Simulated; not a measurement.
# H2Se, PBE: a self-consistent calculation at fixed positions

Program: an electronic-structure code (development build), plane waves with its own PAW datasets. The cell is disordered. It was generated, and needn't be a real material.

## Input

Lengths are in Å, energies in eV and positions fractional. Keys for the starting density, mixing and convergence are left out.

```yaml
crystal:
  lattice:
    - [3.691722, 0.483231, -0.786101]
    - [-0.137508, 4.004625, 1.100863]
    - [-0.882367, 0.409222, 4.207862]
  atoms:
    - { symbol: H, position: [0.669005, 0.959697, 0.722864] }
    - { symbol: H, position: [0.190444, 0.592285, 0.684901] }
    - { symbol: Se, position: [0.929724, 0.275991, 0.203882] }
kpoints:
  mp_grid: { grid: [5, 5, 5], shift: [0.0, 0.0, 0.0] }
magnetization:
  spin_polarized: false
scf:
  occupations: { method: fermi_dirac }
  lower_state_search: "off"
hamiltonian:
  pseudopotentials: { kind: paw }
  xc: pbe
basis:
  ecutwfc: 420
```

## Result

- Free energy: -5496.1482 eV per cell, -1832.0494 eV per atom (its zero depends on the PAW datasets)
- Energy extrapolated to zero smearing: -5496.1202 eV per cell
- Valence electrons: 18
- k-points at the start of the run: 63
- Spin: not polarised

Electrons near each atom are the smooth valence density's integral over a sphere (radii in Å: H 0.66, Se 1.40). The spheres may overlap, only waves up to 11 Å⁻¹ are summed, and the values aren't ionic charges.

| Atom | Electrons |
|---|---|
| H 1 | 0.39 |
| H 2 | 0.39 |
| Se 3 | 14.44 |

Long-wave Fourier components of the smooth valence density, as its integral over the cell times exp(-iG·r), in electrons:

| h k l | d, Å | Re | Im |
|---|---|---|---|
| 0 1 0 | 3.803 | -1.90 | -11.5 |
| 0 0 1 | 3.646 | 3.06 | -10.3 |
| 1 0 0 | 3.436 | 10.5 | 4.94 |
| 0 1 1 | 3.401 | -11.8 | -1.50 |
| 1 0 -1 | 3.306 | -1.76 | 11.5 |
| 1 1 0 | 2.851 | 2.60 | -9.12 |
| 1 -1 -1 | 2.736 | -8.69 | -2.83 |
| 1 -1 0 | 2.327 | -5.48 | 7.93 |
| 1 1 -1 | 2.308 | 9.48 | -0.11 |
| 0 1 -1 | 2.224 | 8.03 | -3.91 |
| 1 1 1 | 2.189 | -7.64 | -4.88 |
| 1 0 1 | 2.093 | 5.42 | -6.04 |
| 1 -1 -2 | 2.072 | 0.22 | -8.62 |
| 0 2 1 | 2.059 | 0.31 | 8.40 |

This state isn't known to be the ground state.
